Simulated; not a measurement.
# Ge4Ba4Rh4, r2SCAN: a self-consistent calculation at fixed positions

Program: an electronic-structure code (development build), plane waves with its own PAW datasets. The cell is disordered. It was generated, and needn't be a real material.

## Input

Lengths are in Å, energies in eV and positions fractional. Keys for the starting density, mixing and convergence are left out.

```yaml
crystal:
  lattice:
    - [6.670956, 0.785583, -0.472368]
    - [-0.246509, 7.467832, -0.291406]
    - [1.124562, 0.852887, 6.245379]
  atoms:
    - { symbol: Ge, position: [0.743196, 0.644026, 0.294892] }
    - { symbol: Ge, position: [0.022978, 0.067501, 0.544851] }
    - { symbol: Ge, position: [0.533371, 0.983924, 0.960572] }
    - { symbol: Ge, position: [0.852461, 0.933313, 0.1158] }
    - { symbol: Ba, position: [0.617093, 0.354699, 0.056388] }
    - { symbol: Ba, position: [0.836258, 0.722671, 0.729969] }
    - { symbol: Ba, position: [0.137457, 0.226585, 0.974696] }
    - { symbol: Ba, position: [0.188558, 0.650117, 0.205898] }
    - { symbol: Rh, position: [0.382609, 0.237288, 0.520357] }
    - { symbol: Rh, position: [0.269317, 0.865931, 0.760101] }
    - { symbol: Rh, position: [0.497724, 0.917164, 0.368939] }
    - { symbol: Rh, position: [0.452527, 0.574191, 0.585111] }
kpoints:
  mp_grid: { grid: [3, 3, 3], shift: [0.5, 0.5, 0.0] }
magnetization:
  spin_polarized: false
scf:
  occupations: { method: methfessel_paxton, width: 0.0105 }
  lower_state_search: "off"
hamiltonian:
  pseudopotentials: { kind: paw }
  xc: r2scan
basis:
  ecutwfc: 500
```

## Result

- Free energy: -66729.6044 eV per cell, -5560.8004 eV per atom (its zero depends on the PAW datasets)
- Energy extrapolated to zero smearing: -66729.6044 eV per cell
- Valence electrons: 164
- k-points at the start of the run: 14
- Spin: not polarised

Electrons near each atom are the smooth valence density's integral over a sphere (radii in Å: Ge 1.40, Ba 1.40, Rh 1.40). The spheres may overlap, only waves up to 11 Å⁻¹ are summed, and the values aren't ionic charges.

| Atom | Electrons |
|---|---|
| Ge 1 | 13.13 |
| Ge 2 | 12.69 |
| Ge 3 | 13.05 |
| Ge 4 | 13.08 |
| Ba 5 | 7.46 |
| Ba 6 | 7.50 |
| Ba 7 | 7.47 |
| Ba 8 | 7.47 |
| Rh 9 | 15.98 |
| Rh 10 | 16.22 |
| Rh 11 | 16.18 |
| Rh 12 | 16.13 |

Long-wave Fourier components of the smooth valence density, as its integral over the cell times exp(-iG·r), in electrons:

| h k l | d, Å | Re | Im |
|---|---|---|---|
| 0 1 0 | 7.426 | 30.2 | 22.6 |
| 1 0 0 | 6.664 | -30.0 | -7.78 |
| 0 0 1 | 6.336 | -16.1 | -1.47 |
| 1 1 0 | 5.160 | -7.97 | -7.73 |
| 0 1 1 | 5.021 | 14.4 | 5.07 |
| 1 0 1 | 4.879 | 40.5 | 16.8 |
| 1 -1 0 | 4.781 | 18.6 | -2.43 |
| 0 1 -1 | 4.641 | 5.45 | -2.25 |
| 1 0 -1 | 4.350 | -12.1 | 17.0 |
| 1 1 1 | 4.317 | 4.06 | 31.2 |
| 1 -1 1 | 3.874 | -15.8 | 0.52 |
| 1 -1 -1 | 3.761 | -28.4 | 4.42 |
| 1 1 -1 | 3.746 | -15.4 | -6.83 |
| 0 2 0 | 3.713 | 10.6 | -0.33 |

This state isn't known to be the ground state.
